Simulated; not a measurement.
# Ge2DyRh2, r2SCAN: a self-consistent calculation at fixed positions

Program: an electronic-structure code (development build), plane waves with its own PAW datasets. The cell is a known structure type with other elements put in, then strained and with its atoms displaced. It was generated, and needn't be a real material.

## Input

Lengths are in Å, energies in eV and positions fractional. Keys for the starting density, mixing and convergence are left out.

```yaml
crystal:
  lattice:
    - [0.040415, 4.110331, 0.00577]
    - [4.139139, 0.040415, -0.004465]
    - [2.095309, 2.068224, -5.11009]
  atoms:
    - { symbol: Ge, position: [0.368327, 0.439975, 0.245645] }
    - { symbol: Ge, position: [0.546474, 0.681405, 0.686725] }
    - { symbol: Dy, position: [0.043747, 0.957367, 0.007944] }
    - { symbol: Rh, position: [0.755813, 0.220569, 0.484101] }
    - { symbol: Rh, position: [0.188939, 0.784525, 0.475755] }
kpoints:
  mp_grid: { grid: [5, 5, 4], shift: [0.5, 0.0, 0.5] }
magnetization:
  spin_polarized: false
scf:
  occupations: { method: fermi_dirac }
  lower_state_search: standard
hamiltonian:
  pseudopotentials: { kind: paw }
  xc: r2scan
basis:
  ecutwfc: 500
```

## Result

- Free energy: -32052.1001 eV per cell, -6410.4200 eV per atom (its zero depends on the PAW datasets)
- Energy extrapolated to zero smearing: -32051.9228 eV per cell
- Valence electrons: 82
- k-points at the start of the run: 50
- Spin: not polarised

Electrons near each atom are the smooth valence density's integral over a sphere (radii in Å: Ge 1.40, Dy 1.40, Rh 1.40). The spheres may overlap, only waves up to 11 Å⁻¹ are summed, and the values aren't ionic charges.

| Atom | Electrons |
|---|---|
| Ge 1 | 13.55 |
| Ge 2 | 13.87 |
| Dy 3 | 17.91 |
| Rh 4 | 16.78 |
| Rh 5 | 16.84 |

Long-wave Fourier components of the smooth valence density, as its integral over the cell times exp(-iG·r), in electrons:

| h k l | d, Å | Re | Im |
|---|---|---|---|
| 0 0 1 | 5.111 | -16.3 | -5.39 |
| 0 1 1 | 3.839 | -1.82 | 4.74 |
| 0 1 0 | 3.833 | 4.47 | 9.77 |
| 1 0 0 | 3.817 | 1.43 | -8.02 |
| 1 0 1 | 3.809 | 1.07 | -10.2 |
| 1 1 1 | 2.945 | 9.41 | -4.99 |
| 1 -1 0 | 2.888 | 6.46 | 1.34 |
| 0 1 2 | 2.633 | 30.5 | 3.33 |
| 0 1 -1 | 2.628 | 18.5 | -3.89 |
| 1 0 -1 | 2.627 | 19.7 | -2.06 |
| 1 0 2 | 2.619 | 28.5 | 9.02 |
| 0 0 2 | 2.555 | 13.8 | -3.31 |
| 1 1 0 | 2.552 | 33.7 | 2.34 |
| 1 1 2 | 2.551 | 18.2 | 3.04 |

This state isn't known to be the ground state.
